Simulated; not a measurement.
# Se2Ni4Si2S7, PBE: a self-consistent calculation at fixed positions

Program: an electronic-structure code (development build), plane waves with its own PAW datasets. The cell is a crystal's, with a point defect. It was generated, and needn't be a real material.

## Input

Lengths are in Å, energies in eV and positions fractional. Keys for the starting density, mixing and convergence are left out.

```yaml
crystal:
  lattice:
    - [7.794577, -0.027972, 0.017888]
    - [-0.023826, 6.640661, -0.076227]
    - [0.014692, -0.073505, 6.358555]
  atoms:
    - { symbol: Se, position: [0.002355, 0.348704, 0.91546] }
    - { symbol: Se, position: [0.477931, 0.670195, 0.334415] }
    - { symbol: Ni, position: [0.25429, 0.183777, 0.373161] }
    - { symbol: Ni, position: [0.304578, 0.818391, 0.856592] }
    - { symbol: Ni, position: [0.745587, 0.186315, 0.387553] }
    - { symbol: Ni, position: [0.778015, 0.828526, 0.883301] }
    - { symbol: Si, position: [0.001734, 0.68324, 0.37816] }
    - { symbol: Si, position: [0.512768, 0.300217, 0.865331] }
    - { symbol: S, position: [0.967488, 0.365265, 0.463097] }
    - { symbol: S, position: [0.483123, 0.661853, 0.962713] }
    - { symbol: S, position: [0.508554, 0.324441, 0.552077] }
    - { symbol: S, position: [0.29178, 0.145823, 0.995353] }
    - { symbol: S, position: [0.226886, 0.88471, 0.46447] }
    - { symbol: S, position: [0.717425, 0.157431, 0.011701] }
    - { symbol: S, position: [0.79337, 0.887123, 0.489459] }
kpoints:
  mp_grid: { grid: [3, 3, 3], shift: [0.0, 0.5, 0.5] }
magnetization:
  spin_polarized: false
scf:
  occupations: { method: gaussian, width: 0.0225 }
  lower_state_search: "off"
hamiltonian:
  pseudopotentials: { kind: paw }
  xc: pbe
total_charge: 1
basis:
  ecutwfc: 420
```

## Result

- Free energy: -41886.0684 eV per cell, -2792.4046 eV per atom (its zero depends on the PAW datasets)
- Energy extrapolated to zero smearing: -41886.0661 eV per cell
- Valence electrons: 153
- k-points at the start of the run: 14
- Spin: not polarised

Electrons near each atom are the smooth valence density's integral over a sphere (radii in Å: Se 1.40, Ni 1.38, Si 1.40, S 1.32). The spheres may overlap, only waves up to 11 Å⁻¹ are summed, and the values aren't ionic charges.

| Atom | Electrons |
|---|---|
| Se 1 | 14.56 |
| Se 2 | 14.74 |
| Ni 3 | 17.49 |
| Ni 4 | 17.82 |
| Ni 5 | 17.83 |
| Ni 6 | 17.05 |
| Si 7 | 3.32 |
| Si 8 | 3.98 |
| S 9 | 5.31 |
| S 10 | 5.69 |
| S 11 | 5.50 |
| S 12 | 5.33 |
| S 13 | 5.38 |
| S 14 | 5.38 |
| S 15 | 5.35 |

Long-wave Fourier components of the smooth valence density, as its integral over the cell times exp(-iG·r), in electrons:

| h k l | d, Å | Re | Im |
|---|---|---|---|
| 1 0 0 | 7.794 | -9.15 | -0.59 |
| 0 1 0 | 6.639 | 16.0 | -5.63 |
| 0 0 1 | 6.357 | -1.29 | -3.49 |
| 1 -1 0 | 5.072 | -4.64 | 21.5 |
| 1 1 0 | 5.037 | 1.85 | -19.0 |
| 1 0 1 | 4.937 | 5.03 | 10.3 |
| 1 0 -1 | 4.916 | 7.97 | -8.93 |
| 0 1 -1 | 4.645 | 19.6 | 18.3 |
| 0 1 1 | 4.540 | -23.2 | 22.0 |
| 1 -1 1 | 4.005 | -2.26 | 2.45 |
| 1 1 -1 | 3.976 | -8.95 | 0.16 |
| 1 -1 -1 | 3.926 | -6.74 | 17.0 |
| 1 1 1 | 3.920 | -14.6 | -13.4 |
| 2 0 0 | 3.897 | -30.5 | 20.5 |

This state isn't known to be the ground state.
